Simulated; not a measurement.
# Se2Zr2Cu2, r2SCAN +U with spin-orbit coupling: a self-consistent calculation at fixed positions

Program: an electronic-structure code (development build), plane waves with its own PAW datasets. The cell is a known structure type with other elements put in, then strained and with its atoms displaced. It was generated, and needn't be a real material.

## Input

Lengths are in Å, energies in eV and positions fractional. Keys for the starting density, mixing and convergence are left out.

```yaml
crystal:
  lattice:
    - [3.95919, 0.034315, -0.136056]
    - [0.034315, 3.952373, 0.092523]
    - [-0.226317, 0.153904, 6.930773]
  atoms:
    - { symbol: Se, position: [0.213996, 0.224682, 0.724929] }
    - { symbol: Se, position: [0.74489, 0.754866, 0.270997] }
    - { symbol: Zr, position: [0.226763, 0.276293, 0.14087] }
    - { symbol: Zr, position: [0.743434, 0.787656, 0.863621] }
    - { symbol: Cu, position: [0.711718, 0.256653, 0.481932], spin: 1, spin_axis: [-0.03263, 0.02219, 0.99922] }
    - { symbol: Cu, position: [0.271125, 0.723964, 0.485023], spin: 1, spin_axis: [-0.03263, 0.02219, 0.99922] }
kpoints:
  mp_grid: { grid: [5, 5, 3], shift: [0.5, 0.0, 0.0] }
magnetization:
  noncollinear: true
  spin_orbit: true
scf:
  occupations: { method: gaussian, width: 0.2019 }
hamiltonian:
  pseudopotentials: { kind: paw_fr }
  xc: r2scan
  hubbard:
    projectors: all-electron-ortho-atomic
    sites: [{ species: Cu, l: d, u_eff: 2.62 }]
basis:
  ecutwfc: 500
```

## Result

- Free energy: -32590.4084 eV per cell, -5431.7347 eV per atom (its zero depends on the PAW datasets)
- Energy extrapolated to zero smearing: -32590.3648 eV per cell
- Valence electrons: 94
- k-points at the start of the run: 75
- Spin: spinor wavefunctions, with every site's spin moment under 0.01 μB

Electrons near each atom are the smooth valence density's integral over a sphere (radii in Å: Se 1.40, Zr 1.40, Cu 1.40). The spheres may overlap, only waves up to 11 Å⁻¹ are summed, and the values aren't ionic charges.

| Atom | Electrons |
|---|---|
| Se 1 | 15.24 |
| Se 2 | 15.33 |
| Zr 3 | 9.92 |
| Zr 4 | 9.95 |
| Cu 5 | 18.71 |
| Cu 6 | 18.68 |

Eigenvalues of the Hubbard occupation matrices (spin and orbital together):

- Cu 5 3d: 0.97 0.97 0.98 0.98 0.98 0.98 0.99 0.99 0.99 0.99
- Cu 6 3d: 0.97 0.97 0.98 0.98 0.98 0.98 0.99 0.99 0.99 0.99

Long-wave Fourier components of the smooth valence density, as its integral over the cell times exp(-iG·r), in electrons:

| h k l | d, Å | Re | Im |
|---|---|---|---|
| 0 0 1 | 6.913 | -26.7 | -3.96 |
| 1 0 0 | 3.952 | -2.76 | 0.03 |
| 0 1 0 | 3.949 | -0.38 | -0.20 |
| 1 0 -1 | 3.535 | -7.05 | -1.83 |
| 0 1 1 | 3.500 | 15.9 | 4.49 |
| 0 0 2 | 3.457 | 5.62 | 5.90 |
| 0 1 -1 | 3.362 | -9.49 | -3.31 |
| 1 0 1 | 3.335 | 18.7 | 3.39 |
| 1 1 0 | 2.821 | -2.79 | 0.50 |
| 1 -1 0 | 2.766 | 3.73 | 4.63 |
| 1 0 -2 | 2.694 | 9.20 | 2.35 |
| 0 1 2 | 2.663 | -19.4 | 1.03 |
| 1 -1 -1 | 2.642 | 29.4 | -1.15 |
| 1 1 -1 | 2.626 | -33.8 | 0.06 |

This state isn't known to be the ground state.
